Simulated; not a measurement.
# Ga4Sb4, PBE: a self-consistent calculation at fixed positions

Program: an electronic-structure code (development build), plane waves with its own PAW datasets. The cell is strained, with displaced atoms. It was generated, and needn't be a real material.

## Input

Lengths are in Å, energies in eV and positions fractional. Keys for the starting density, mixing and convergence are left out.

```yaml
crystal:
  lattice:
    - [-2.964737, 2.970611, 5.994143]
    - [2.993448, -2.966547, 6.006467]
    - [2.959776, 2.949262, 0.008194]
  atoms:
    - { symbol: Ga, position: [0.007639, 0.996407, 0.982898] }
    - { symbol: Ga, position: [0.004344, 0.497841, 0.504312] }
    - { symbol: Ga, position: [0.485907, 0.994471, 0.477453] }
    - { symbol: Ga, position: [0.494657, 0.500935, 0.002154] }
    - { symbol: Sb, position: [0.142338, 0.125752, 0.499011] }
    - { symbol: Sb, position: [0.115549, 0.633372, 0.997356] }
    - { symbol: Sb, position: [0.628712, 0.123525, 0.998389] }
    - { symbol: Sb, position: [0.638993, 0.619537, 0.479906] }
kpoints:
  mp_grid: { grid: [3, 3, 4], shift: [0.5, 0.5, 0.5] }
magnetization:
  spin_polarized: false
scf:
  occupations: { method: fermi_dirac }
  lower_state_search: "off"
hamiltonian:
  pseudopotentials: { kind: paw }
  xc: pbe
basis:
  ecutwfc: 420
```

## Result

- Free energy: -41070.3864 eV per cell, -5133.7983 eV per atom (its zero depends on the PAW datasets)
- Energy extrapolated to zero smearing: -41070.3853 eV per cell
- Valence electrons: 112
- k-points at the start of the run: 18
- Spin: not polarised

Electrons near each atom are the smooth valence density's integral over a sphere (radii in Å: Ga 1.40, Sb 1.40). The spheres may overlap, only waves up to 11 Å⁻¹ are summed, and the values aren't ionic charges.

| Atom | Electrons |
|---|---|
| Ga 1 | 12.26 |
| Ga 2 | 12.34 |
| Ga 3 | 12.34 |
| Ga 4 | 12.22 |
| Sb 5 | 13.42 |
| Sb 6 | 13.40 |
| Sb 7 | 13.32 |
| Sb 8 | 13.36 |

Long-wave Fourier components of the smooth valence density, as its integral over the cell times exp(-iG·r), in electrons:

| h k l | d, Å | Re | Im |
|---|---|---|---|
| 0 1 0 | 6.897 | 0.23 | 0.78 |
| 1 0 0 | 6.878 | 0.53 | -1.70 |
| 1 1 0 | 6.000 | -1.96 | -1.12 |
| 1 -1 0 | 4.206 | -0.08 | -3.85 |
| 0 0 1 | 4.178 | 0.13 | -1.38 |
| 1 2 0 | 3.616 | -0.83 | -0.75 |
| 2 1 0 | 3.608 | -1.44 | 2.56 |
| 0 1 1 | 3.582 | 1.50 | 1.22 |
| 1 0 -1 | 3.572 | -0.39 | -2.54 |
| 1 0 1 | 3.570 | 1.40 | 4.78 |
| 0 1 -1 | 3.566 | -0.09 | 0.47 |
| 0 2 0 | 3.449 | 38.7 | -38.3 |
| 2 0 0 | 3.439 | 35.6 | -38.3 |
| 1 1 1 | 3.435 | 38.7 | 42.5 |

This state isn't known to be the ground state.
